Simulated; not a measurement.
# Se4Cm2, PBE: a self-consistent calculation at fixed positions

Program: an electronic-structure code (development build), plane waves with its own PAW datasets. The cell is strained, with displaced atoms. It was generated, and needn't be a real material.

## Input

Lengths are in Å, energies in eV and positions fractional. Keys for the starting density, mixing and convergence are left out.

```yaml
crystal:
  lattice:
    - [4.280493, 0.111958, -0.029331]
    - [0.111958, 4.311664, -0.032993]
    - [-0.05993, -0.067411, 8.398891]
  atoms:
    - { symbol: Se, position: [0.002505, 0.021116, 0.986834] }
    - { symbol: Se, position: [0.488712, 0.508628, 0.987112] }
    - { symbol: Se, position: [0.530601, 0.995176, 0.627913] }
    - { symbol: Se, position: [0.985243, 0.523626, 0.377799] }
    - { symbol: Cm, position: [0.561511, 0.036604, 0.253166] }
    - { symbol: Cm, position: [0.943637, 0.458835, 0.746832] }
kpoints:
  mp_grid: { grid: [4, 4, 2], shift: [0.5, 0.0, 0.0] }
magnetization:
  spin_polarized: false
scf:
  occupations: { method: fermi_dirac }
  lower_state_search: "off"
hamiltonian:
  pseudopotentials: { kind: paw }
  xc: pbe
basis:
  ecutwfc: 420
```

## Result

- Free energy: -54263.5937 eV per cell, -9043.9323 eV per atom (its zero depends on the PAW datasets)
- Energy extrapolated to zero smearing: -54262.9181 eV per cell
- Valence electrons: 100
- k-points at the start of the run: 16
- Spin: not polarised

Electrons near each atom are the smooth valence density's integral over a sphere (radii in Å: Se 1.40, Cm 1.40). The spheres may overlap, only waves up to 11 Å⁻¹ are summed, and the values aren't ionic charges.

| Atom | Electrons |
|---|---|
| Se 1 | 14.96 |
| Se 2 | 14.96 |
| Se 3 | 14.97 |
| Se 4 | 14.94 |
| Cm 5 | 15.36 |
| Cm 6 | 15.44 |

Long-wave Fourier components of the smooth valence density, as its integral over the cell times exp(-iG·r), in electrons:

| h k l | d, Å | Re | Im |
|---|---|---|---|
| 0 0 1 | 8.398 | 8.05 | 2.87 |
| 0 1 0 | 4.307 | 0.10 | -4.90 |
| 1 0 0 | 4.276 | 0.39 | 11.9 |
| 0 0 2 | 4.199 | 0.31 | 4.23 |
| 0 1 -1 | 3.856 | -1.33 | 2.93 |
| 1 0 -1 | 3.831 | 0.08 | -8.30 |
| 0 1 1 | 3.809 | 1.55 | -7.74 |
| 1 0 1 | 3.790 | -0.88 | 0.80 |
| 1 1 0 | 3.116 | -16.3 | 0.99 |
| 0 1 -2 | 3.030 | 0.21 | 25.0 |
| 1 0 -2 | 3.016 | -0.53 | -29.0 |
| 0 1 2 | 2.984 | -2.07 | -17.0 |
| 1 0 2 | 2.976 | 1.88 | 12.9 |
| 1 -1 0 | 2.959 | -18.4 | 3.00 |

This state isn't known to be the ground state.
